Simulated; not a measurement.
# As2Zn2Ca, a composed functional: a self-consistent calculation at fixed positions

Program: an electronic-structure code (development build), plane waves with its own PAW datasets. The cell is a crystal's, with a point defect. It was generated, and needn't be a real material.

## Input

Lengths are in Å, energies in eV and positions fractional. Keys for the starting density, mixing and convergence are left out.

```yaml
crystal:
  lattice:
    - [4.125632, -0.027592, 0.00485]
    - [-2.086711, 3.636754, 0.039102]
    - [0.008169, 0.080764, 7.069419]
  atoms:
    - { symbol: As, position: [0.349106, 0.671742, 0.258709] }
    - { symbol: Zn, position: [0.684543, 0.342097, 0.73249] }
    - { symbol: Ca, position: [0.01652, 0.009789, 2.9e-05] }
    - { symbol: As, position: [0.330116, 0.669412, 0.639684] }
    - { symbol: Zn, position: [0.674865, 0.354016, 0.375854] }
kpoints:
  mp_grid: { grid: [5, 5, 3], shift: [0.5, 0.5, 0.5] }
magnetization:
  spin_polarized: false
scf:
  occupations: { method: fermi_dirac }
  lower_state_search: "off"
hamiltonian:
  pseudopotentials: { kind: paw }
  xc:
    exchange: { pbe: { weight: 1.0, kappa: 0.98, mu: 0.1706 } }
    correlation: pbe
basis:
  ecutwfc: 420
```

## Result

- Free energy: -18068.7883 eV per cell, -3613.7577 eV per atom (its zero depends on the PAW datasets)
- Energy extrapolated to zero smearing: -18068.7692 eV per cell
- Valence electrons: 64
- k-points at the start of the run: 38
- Spin: not polarised

Electrons near each atom are the smooth valence density's integral over a sphere (radii in Å: As 1.40, Zn 1.40, Ca 1.40). The spheres may overlap, only waves up to 11 Å⁻¹ are summed, and the values aren't ionic charges.

| Atom | Electrons |
|---|---|
| As 1 | 14.19 |
| Zn 2 | 11.51 |
| Ca 3 | 8.45 |
| As 4 | 14.07 |
| Zn 5 | 11.29 |

Long-wave Fourier components of the smooth valence density, as its integral over the cell times exp(-iG·r), in electrons:

| h k l | d, Å | Re | Im |
|---|---|---|---|
| 0 0 1 | 7.068 | -9.91 | 0.05 |
| 0 1 0 | 3.622 | -15.0 | 4.22 |
| 1 -1 0 | 3.606 | -13.6 | 3.22 |
| 1 0 0 | 3.564 | -13.4 | -2.84 |
| 0 0 2 | 3.534 | -15.6 | -2.53 |
| 0 1 1 | 3.254 | 18.4 | -1.01 |
| 1 -1 -1 | 3.224 | 8.50 | 1.77 |
| 1 0 1 | 3.200 | 8.57 | 0.87 |
| 1 -1 1 | 3.200 | 17.1 | -1.84 |
| 0 1 -1 | 3.194 | 8.98 | -1.01 |
| 1 0 -1 | 3.166 | 16.4 | -2.20 |
| 0 1 2 | 2.559 | 25.4 | -3.36 |
| 1 -1 -2 | 2.535 | 1.58 | -5.26 |
| 1 0 2 | 2.527 | 1.51 | 2.23 |

This state isn't known to be the ground state.
